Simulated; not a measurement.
# Al2AgTe4, a composed functional: a self-consistent calculation at fixed positions

Program: an electronic-structure code (development build), plane waves with its own PAW datasets. The cell is a crystal's, with a point defect. It was generated, and needn't be a real material.

## Input

Lengths are in Å, energies in eV and positions fractional. Keys for the starting density, mixing and convergence are left out.

```yaml
crystal:
  lattice:
    - [0.010819, 6.401584, 0.013245]
    - [6.446042, 0.010819, -0.036333]
    - [3.262564, 3.193758, -6.08632]
  atoms:
    - { symbol: Al, position: [0.466788, 0.488294, 0.038849] }
    - { symbol: Al, position: [0.260643, 0.775818, 0.483252] }
    - { symbol: Ag, position: [0.796849, 0.253806, 0.455683] }
    - { symbol: Te, position: [0.352621, 0.394415, 0.75935] }
    - { symbol: Te, position: [0.593718, 0.145836, 0.257822] }
    - { symbol: Te, position: [0.872466, 0.871198, 0.747625] }
    - { symbol: Te, position: [0.11339, 0.602214, 0.256817] }
kpoints:
  mp_grid: { grid: [2, 2, 2], shift: [0, 0, 0] }
magnetization:
  spin_polarized: false
scf:
  occupations: { method: fermi_dirac, width: 0.0157 }
hamiltonian:
  pseudopotentials: { kind: paw }
  xc: { preset: r2scan0, exx: 0.289 }
basis:
  ecutwfc: 500
```

## Result

The hybrid ran on the mesh above. Its free energy and density were then corrected to a 3×3×3 mesh, by adding the change that an r2SCAN run showed between the two meshes.

- Free energy: -36664.4289 eV per cell, -5237.7756 eV per atom (its zero depends on the PAW datasets)
- Valence electrons: 89
- k-points at the start of the run: 8
- Spin: not polarised

Electrons near each atom are the smooth valence density's integral over a sphere (radii in Å: Al 1.40, Ag 1.40, Te 1.40). The spheres may overlap, only waves up to 11 Å⁻¹ are summed, and the values aren't ionic charges.

| Atom | Electrons |
|---|---|
| Al 1 | 2.02 |
| Al 2 | 1.87 |
| Ag 3 | 18.21 |
| Te 4 | 14.08 |
| Te 5 | 14.26 |
| Te 6 | 14.09 |
| Te 7 | 14.24 |

Long-wave Fourier components of the smooth valence density, as its integral over the cell times exp(-iG·r), in electrons:

| h k l | d, Å | Re | Im |
|---|---|---|---|
| 0 0 1 | 6.074 | -17.0 | -5.17 |
| 0 1 1 | 5.721 | -10.8 | 15.5 |
| 1 0 0 | 5.673 | 3.33 | 11.5 |
| 0 1 0 | 5.668 | -5.78 | -16.3 |
| 1 0 1 | 5.654 | -2.74 | -13.4 |
| 1 1 1 | 4.550 | -15.7 | 3.05 |
| 1 -1 0 | 4.534 | -14.7 | 4.28 |
| 1 -1 -1 | 3.653 | 20.6 | -49.4 |
| 1 1 2 | 3.650 | 16.3 | -40.4 |
| 1 1 0 | 3.633 | 11.4 | 38.9 |
| 1 -1 1 | 3.615 | 11.7 | 43.0 |
| 0 1 2 | 3.447 | 10.8 | -11.3 |
| 1 0 -1 | 3.429 | -8.07 | -13.6 |
| 1 0 2 | 3.416 | -3.08 | 13.6 |

This state isn't known to be the ground state.
